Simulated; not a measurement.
# Mg2Dy2As2, r2SCAN: a self-consistent calculation at fixed positions

Program: an electronic-structure code (development build), plane waves with its own PAW datasets. The cell is a known structure type with other elements put in, at an estimated volume. It was generated, and needn't be a real material.

## Input

Lengths are in Å, energies in eV and positions fractional. Keys for the starting density, mixing and convergence are left out.

```yaml
crystal:
  lattice:
    - [4.57087635, 0.0, 0.0]
    - [0.0, 4.57087635, 0.0]
    - [0.0, 0.0, 7.37831634]
  atoms:
    - { symbol: Mg, position: [0.0, 0.0, 0.0] }
    - { symbol: Mg, position: [0.5, 0.5, 0.0] }
    - { symbol: Dy, position: [0.5, 0.0, 0.6539] }
    - { symbol: Dy, position: [0.0, 0.5, 0.3461] }
    - { symbol: As, position: [0.5, 0.0, 0.2234] }
    - { symbol: As, position: [0.0, 0.5, 0.7766] }
kpoints:
  mp_grid: { grid: [4, 4, 3], shift: [0.0, 0.0, 0.5] }
magnetization:
  spin_polarized: false
scf:
  occupations: { method: methfessel_paxton, width: 0.1901 }
hamiltonian:
  pseudopotentials: { kind: paw }
  xc: r2scan
basis:
  ecutwfc: 500
```

## Result

- Free energy: -34812.6207 eV per cell, -5802.1035 eV per atom (its zero depends on the PAW datasets)
- Energy extrapolated to zero smearing: -34812.5813 eV per cell
- Valence electrons: 90
- k-points at the start of the run: 26 (the crystal's symmetry wasn't imposed)
- Spin: not polarised

Electrons near each atom are the smooth valence density's integral over a sphere (radii in Å: Mg 1.40, Dy 1.40, As 1.40). The spheres may overlap, only waves up to 11 Å⁻¹ are summed, and the values aren't ionic charges.

| Atom | Electrons |
|---|---|
| Mg 1 | 8.92 |
| Mg 2 | 8.92 |
| Dy 3 | 17.76 |
| Dy 4 | 17.76 |
| As 5 | 14.04 |
| As 6 | 14.04 |

Long-wave Fourier components of the smooth valence density, as its integral over the cell times exp(-iG·r), in electrons:

| h k l | d, Å | Re | Im |
|---|---|---|---|
| 0 0 1 | 7.378 | 2.43 | 0.00 |
| 0 1 1 | 3.886 | 0.00 | 1.19 |
| 0 1 -1 | 3.886 | 0.01 | -1.18 |
| 1 0 1 | 3.886 | 0.01 | -1.18 |
| 1 0 -1 | 3.886 | 0.00 | 1.19 |
| 0 0 2 | 3.689 | -16.2 | 0.00 |
| 1 1 0 | 3.232 | -33.1 | 0.00 |
| 1 -1 0 | 3.232 | -33.1 | 0.00 |
| 1 1 1 | 2.961 | 24.9 | 0.00 |
| 1 1 -1 | 2.961 | 24.9 | 0.00 |
| 1 -1 1 | 2.961 | 24.9 | 0.00 |
| 1 -1 -1 | 2.961 | 24.9 | 0.00 |
| 0 1 2 | 2.871 | 0.00 | -29.4 |
| 0 1 -2 | 2.871 | -0.01 | 29.4 |

This state isn't known to be the ground state.
